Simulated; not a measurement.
# Bi4Th2, PBE: a self-consistent calculation at fixed positions

Program: an electronic-structure code (development build), plane waves with its own PAW datasets. The cell is strained, with displaced atoms. It was generated, and needn't be a real material.

## Input

Lengths are in Å, energies in eV and positions fractional. Keys for the starting density, mixing and convergence are left out.

```yaml
crystal:
  lattice:
    - [4.33623, -0.019677, -0.01529]
    - [-0.019677, 4.479162, -0.055893]
    - [-0.031649, -0.115692, 9.097042]
  atoms:
    - { symbol: Bi, position: [0.9385, 0.013764, 0.03666] }
    - { symbol: Bi, position: [0.469145, 0.466988, 0.007313] }
    - { symbol: Bi, position: [0.457661, 0.953078, 0.641728] }
    - { symbol: Bi, position: [0.967138, 0.498832, 0.351528] }
    - { symbol: Th, position: [0.504954, 0.038011, 0.260186] }
    - { symbol: Th, position: [0.924459, 0.498261, 0.699645] }
kpoints:
  mp_grid: { grid: [4, 4, 2], shift: [0.5, 0.5, 0.0] }
magnetization:
  spin_polarized: false
scf:
  occupations: { method: fermi_dirac }
  lower_state_search: "off"
hamiltonian:
  pseudopotentials: { kind: paw }
  xc: pbe
basis:
  ecutwfc: 420
```

## Result

- Free energy: -76054.3162 eV per cell, -12675.7194 eV per atom (its zero depends on the PAW datasets)
- Energy extrapolated to zero smearing: -76054.2686 eV per cell
- Valence electrons: 84
- k-points at the start of the run: 16
- Spin: not polarised

Electrons near each atom are the smooth valence density's integral over a sphere (radii in Å: Bi 1.40, Th 1.40). The spheres may overlap, only waves up to 11 Å⁻¹ are summed, and the values aren't ionic charges.

| Atom | Electrons |
|---|---|
| Bi 1 | 13.12 |
| Bi 2 | 13.02 |
| Bi 3 | 13.10 |
| Bi 4 | 13.11 |
| Th 5 | 8.74 |
| Th 6 | 8.56 |

Long-wave Fourier components of the smooth valence density, as the integral over the cell of the density times exp(-iG·r), in electrons:

| h k l | d, Å | Re | Im |
|---|---|---|---|
| 0 0 1 | 9.095 | 6.38 | -4.68 |
| 0 0 2 | 4.547 | 2.66 | -9.45 |
| 0 1 0 | 4.478 | -0.38 | -1.78 |
| 1 0 0 | 4.336 | -1.28 | 4.64 |
| 0 1 -1 | 4.058 | 5.61 | -7.04 |
| 0 1 1 | 3.978 | -2.67 | -2.24 |
| 1 0 -1 | 3.925 | -4.01 | 7.66 |
| 1 0 1 | 3.903 | 0.31 | -5.00 |
| 0 1 -2 | 3.232 | -2.75 | 14.4 |
| 0 1 2 | 3.151 | 1.43 | -17.6 |
| 1 0 -2 | 3.149 | 0.68 | -10.9 |
| 1 -1 0 | 3.129 | -8.37 | -0.43 |
| 1 0 2 | 3.127 | -2.11 | 9.78 |
| 1 1 0 | 3.101 | -6.97 | -1.21 |

This state isn't known to be the ground state.
